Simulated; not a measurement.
# BaTe, PBEsol: a self-consistent calculation at fixed positions

Program: an electronic-structure code (development build), plane waves with its own PAW datasets. The cell matches entry 9008602 of the Crystallography Open Database, at 1.001 times its volume per atom.

## Input

Lengths are in Å, energies in eV and positions fractional. Keys for the starting density, mixing and convergence are left out.

```yaml
crystal:
  lattice:
    - [0.0, 3.494397, 3.494397]
    - [3.494397, 0.0, 3.494397]
    - [3.494397, 3.494397, 0.0]
  atoms:
    - { symbol: Ba, position: [0.0, 0.0, 0.0] }
    - { symbol: Te, position: [0.5, 0.5, 0.5] }
kpoints:
  mp_grid: { grid: [5, 5, 5], shift: [0.0, 0.0, 0.0] }
magnetization:
  spin_polarized: false
scf:
  occupations: { method: fermi_dirac }
  lower_state_search: "off"
hamiltonian:
  pseudopotentials: { kind: paw }
  xc: pbesol
basis:
  ecutwfc: 420
```

## Result

- Free energy: -12767.7039 eV per cell, -6383.8520 eV per atom (its zero depends on the PAW datasets)
- Energy extrapolated to zero smearing: -12767.7039 eV per cell
- Valence electrons: 26
- k-points at the start of the run: 10
- Spin: not polarised

Electrons near each atom are the smooth valence density's integral over a sphere (radii in Å: Ba 1.40, Te 1.40). The spheres may overlap, only waves up to 11 Å⁻¹ are summed, and the values aren't ionic charges.

| Atom | Electrons |
|---|---|
| Ba 1 | 7.34 |
| Te 2 | 14.19 |

Long-wave Fourier components of the smooth valence density, as its integral over the cell times exp(-iG·r), in electrons:

| h k l | d, Å | Re | Im |
|---|---|---|---|
| 0 0 1 | 4.035 | -6.54 | 0.00 |
| 0 1 0 | 4.035 | -6.54 | 0.00 |
| 1 0 0 | 4.035 | -6.54 | 0.00 |
| 1 1 1 | 4.035 | -6.54 | 0.00 |
| 0 1 1 | 3.494 | 15.0 | 0.00 |
| 1 0 1 | 3.494 | 15.0 | 0.00 |
| 1 1 0 | 3.494 | 15.0 | 0.00 |
| 0 1 -1 | 2.471 | 9.90 | 0.00 |
| 1 0 -1 | 2.471 | 9.90 | 0.00 |
| 1 1 2 | 2.471 | 9.90 | 0.00 |
| 1 2 1 | 2.471 | 9.90 | 0.00 |
| 1 -1 0 | 2.471 | 9.90 | 0.00 |
| 2 1 1 | 2.471 | 9.90 | 0.00 |
| 0 1 2 | 2.107 | -5.04 | 0.00 |

This state isn't known to be the ground state.
